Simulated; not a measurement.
# Zr2Pd, HSE06 with spin-orbit coupling: a self-consistent calculation at fixed positions

Program: an electronic-structure code (development build), plane waves with its own PAW datasets. The cell is strained, with displaced atoms. It was generated, and needn't be a real material.

## Input

Lengths are in Å, energies in eV and positions fractional. Keys for the starting density, mixing and convergence are left out.

```yaml
crystal:
  lattice:
    - [0.00063, 3.332267, -0.00059]
    - [3.35279, 0.00063, -0.007441]
    - [1.688957, 1.667419, -5.504528]
  atoms:
    - { symbol: Zr, position: [0.360905, 0.350011, 0.296271] }
    - { symbol: Zr, position: [0.643009, 0.648282, 0.692104] }
    - { symbol: Pd, position: [0.006759, 0.998428, 0.005321] }
kpoints:
  mp_grid: { grid: [3, 3, 2], shift: [0, 0, 0] }
magnetization:
  noncollinear: true
  spin_orbit: true
scf:
  occupations: { method: fermi_dirac, width: 0.0954 }
hamiltonian:
  pseudopotentials: { kind: paw_fr }
  xc: hse06
basis:
  ecutwfc: 420
```

## Result

The hybrid ran on the mesh above. Its free energy and density were then corrected to a 6×6×3 mesh, by adding the change that a PBE run showed between the two meshes.

- Free energy: -15346.0637 eV per cell, -5115.3546 eV per atom (its zero depends on the PAW datasets)
- Valence electrons: 42
- k-points at the start of the run: 10
- Spin: spinor wavefunctions, with every site's spin moment under 0.01 μB

Electrons near each atom are the smooth valence density's integral over a sphere (radii in Å: Zr 1.40, Pd 1.40). The spheres may overlap, only waves up to 11 Å⁻¹ are summed, and the values aren't ionic charges.

| Atom | Electrons |
|---|---|
| Zr 1 | 9.96 |
| Zr 2 | 9.92 |
| Pd 3 | 17.47 |

Long-wave Fourier components of the smooth valence density, as the integral over the cell of the density times exp(-iG·r), in electrons:

| h k l | d, Å | Re | Im |
|---|---|---|---|
| 0 0 1 | 5.500 | 9.52 | -0.75 |
| 0 1 1 | 3.211 | 5.11 | -0.59 |
| 0 1 0 | 3.203 | 4.87 | 0.08 |
| 1 0 1 | 3.189 | 5.59 | -1.09 |
| 1 0 0 | 3.189 | 4.34 | -0.43 |
| 0 0 2 | 2.750 | 2.58 | -1.34 |
| 0 1 2 | 2.480 | 18.4 | 0.12 |
| 0 1 -1 | 2.469 | 18.2 | 0.15 |
| 1 0 2 | 2.467 | 18.3 | -0.53 |
| 1 0 -1 | 2.466 | 18.1 | -0.50 |
| 1 1 1 | 2.364 | 17.6 | -0.36 |
| 1 -1 0 | 2.363 | 17.6 | -0.63 |
| 1 1 2 | 2.175 | 5.43 | -1.01 |
| 1 -1 -1 | 2.173 | 6.34 | -0.05 |

This state isn't known to be the ground state.
